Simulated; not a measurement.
# Li2Os3B5, HSE06: a self-consistent calculation at fixed positions

Program: an electronic-structure code (development build), plane waves with its own PAW datasets. The cell is a known structure type with other elements put in, at an estimated volume. It was generated, and needn't be a real material.

## Input

Lengths are in Å, energies in eV and positions fractional. Keys for the starting density, mixing and convergence are left out.

```yaml
crystal:
  lattice:
    - [0.0, 3.590025, 0.0]
    - [0.570444, -1.795013, 4.684467]
    - [5.846688, -1.795013, 0.0]
  atoms:
    - { symbol: Li, position: [0.0527, 0.4389, 0.2321] }
    - { symbol: Li, position: [0.3817, 0.5611, 0.7679] }
    - { symbol: Os, position: [0.868, 0.8641, 0.4043] }
    - { symbol: Os, position: [0.5996, 0.1359, 0.5957] }
    - { symbol: B, position: [0.474, 0.065, 0.879] }
    - { symbol: B, position: [0.53, 0.935, 0.121] }
    - { symbol: Os, position: [0.0, 0.0, 0.0] }
    - { symbol: B, position: [0.733, 0.5, 0.5] }
    - { symbol: B, position: [0.358, 0.977, 0.313] }
    - { symbol: B, position: [0.068, 0.023, 0.687] }
kpoints:
  mp_grid: { grid: [4, 3, 2], shift: [0, 0, 0] }
magnetization:
  spin_polarized: false
scf:
  occupations: { method: fermi_dirac, width: 0.0167 }
hamiltonian:
  pseudopotentials: { kind: paw }
  xc: hse06
basis:
  ecutwfc: 420
```

## Result

The hybrid ran on the mesh above. Its free energy and density were then corrected to a 6×4×3 mesh, by adding the change that a PBE run showed between the two meshes.

- Free energy: -35339.1821 eV per cell, -3533.9182 eV per atom (its zero depends on the PAW datasets)
- Valence electrons: 69
- k-points at the start of the run: 14
- Spin: not polarised

Electrons near each atom are the smooth valence density's integral over a sphere (radii in Å: Li 1.40, Os 1.40, B 1.15). The spheres may overlap, only waves up to 11 Å⁻¹ are summed, and the values aren't ionic charges.

| Atom | Electrons |
|---|---|
| Li 1 | 2.89 |
| Li 2 | 2.89 |
| Os 3 | 16.74 |
| Os 4 | 16.74 |
| B 5 | 4.76 |
| B 6 | 4.76 |
| Os 7 | 16.47 |
| B 8 | 4.27 |
| B 9 | 4.61 |
| B 10 | 4.61 |

Long-wave Fourier components of the smooth valence density, as its integral over the cell times exp(-iG·r), in electrons:

| h k l | d, Å | Re | Im |
|---|---|---|---|
| 0 0 1 | 5.804 | -9.06 | 0.00 |
| 0 1 0 | 4.684 | 30.9 | 0.00 |
| 0 1 1 | 3.882 | 11.4 | 0.00 |
| 0 1 -1 | 3.447 | -7.24 | 0.00 |
| 1 0 0 | 3.259 | 6.11 | 10.9 |
| 1 -1 -1 | 3.259 | 6.10 | 10.9 |
| 1 0 -1 | 3.184 | 7.29 | -2.53 |
| 1 -1 0 | 3.184 | 7.29 | -2.53 |
| 0 0 2 | 2.902 | 11.2 | 0.00 |
| 0 1 2 | 2.612 | 1.36 | 0.00 |
| 1 0 1 | 2.590 | 8.13 | -16.9 |
| 1 -1 -2 | 2.590 | 8.13 | -16.9 |
| 1 0 -2 | 2.481 | 6.44 | -1.37 |
| 1 -1 1 | 2.481 | 6.44 | -1.38 |

This state isn't known to be the ground state.
